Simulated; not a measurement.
# OH2, PBEsol: a self-consistent calculation at fixed positions

Program: an electronic-structure code (development build), plane waves with its own PAW datasets. The system is an isolated atom, molecule or cluster in a periodic box.

## Input

Lengths are in Å, energies in eV and positions fractional. Keys for the starting density, mixing and convergence are left out.

```yaml
crystal:
  lattice:
    - [10.047694, 0.0, 0.0]
    - [0.0, 10.573429, 0.0]
    - [0.0, 0.0, 10.321679]
  atoms:
    - { symbol: O, position: [0.465997111, 0.494675066, 0.492382431] }
    - { symbol: H, position: [0.508508392, 0.557173332, 0.546372612] }
    - { symbol: H, position: [0.534002889, 0.442826668, 0.453627388] }
kpoints:
  mp_grid: { grid: [1, 1, 1], shift: [0.0, 0.0, 0.0] }
magnetization:
  spin_polarized: false
scf:
  occupations: { method: fermi_dirac }
  lower_state_search: "off"
hamiltonian:
  pseudopotentials: { kind: paw }
  xc: pbesol
basis:
  ecutwfc: 420
```

## Result

- Free energy: -592.1269 eV per cell, -197.3756 eV per atom (its zero depends on the PAW datasets)
- Energy extrapolated to zero smearing: -592.1269 eV per cell
- Valence electrons: 8
- k-points at the start of the run: 1
- Spin: not polarised

Electrons near each atom are the smooth valence density's integral over a sphere (radii in Å: O 0.95, H 0.66). The spheres may overlap, only waves up to 11 Å⁻¹ are summed, and the values aren't ionic charges.

| Atom | Electrons |
|---|---|
| O 1 | 5.96 |
| H 2 | 1.05 |
| H 3 | 1.06 |

Long-wave Fourier components of the smooth valence density, as its integral over the cell times exp(-iG·r), in electrons:

| h k l | d, Å | Re | Im |
|---|---|---|---|
| 0 1 0 | 10.573 | -7.67 | -0.21 |
| 0 0 1 | 10.322 | -7.67 | -0.31 |
| 1 0 0 | 10.048 | -7.55 | -1.19 |
| 0 1 1 | 7.386 | 7.27 | 0.51 |
| 0 1 -1 | 7.386 | 7.44 | -0.09 |
| 1 1 0 | 7.284 | 7.22 | 1.35 |
| 1 -1 0 | 7.284 | 7.26 | 0.96 |
| 1 0 1 | 7.200 | 7.20 | 1.43 |
| 1 0 -1 | 7.200 | 7.28 | 0.86 |
| 1 1 1 | 5.951 | -6.81 | -1.61 |
| 1 1 -1 | 5.951 | -7.06 | -1.02 |
| 1 -1 1 | 5.951 | -7.01 | -1.19 |
| 1 -1 -1 | 5.951 | -6.92 | -0.67 |
| 0 2 0 | 5.287 | 6.77 | 0.39 |

This state isn't known to be the ground state.
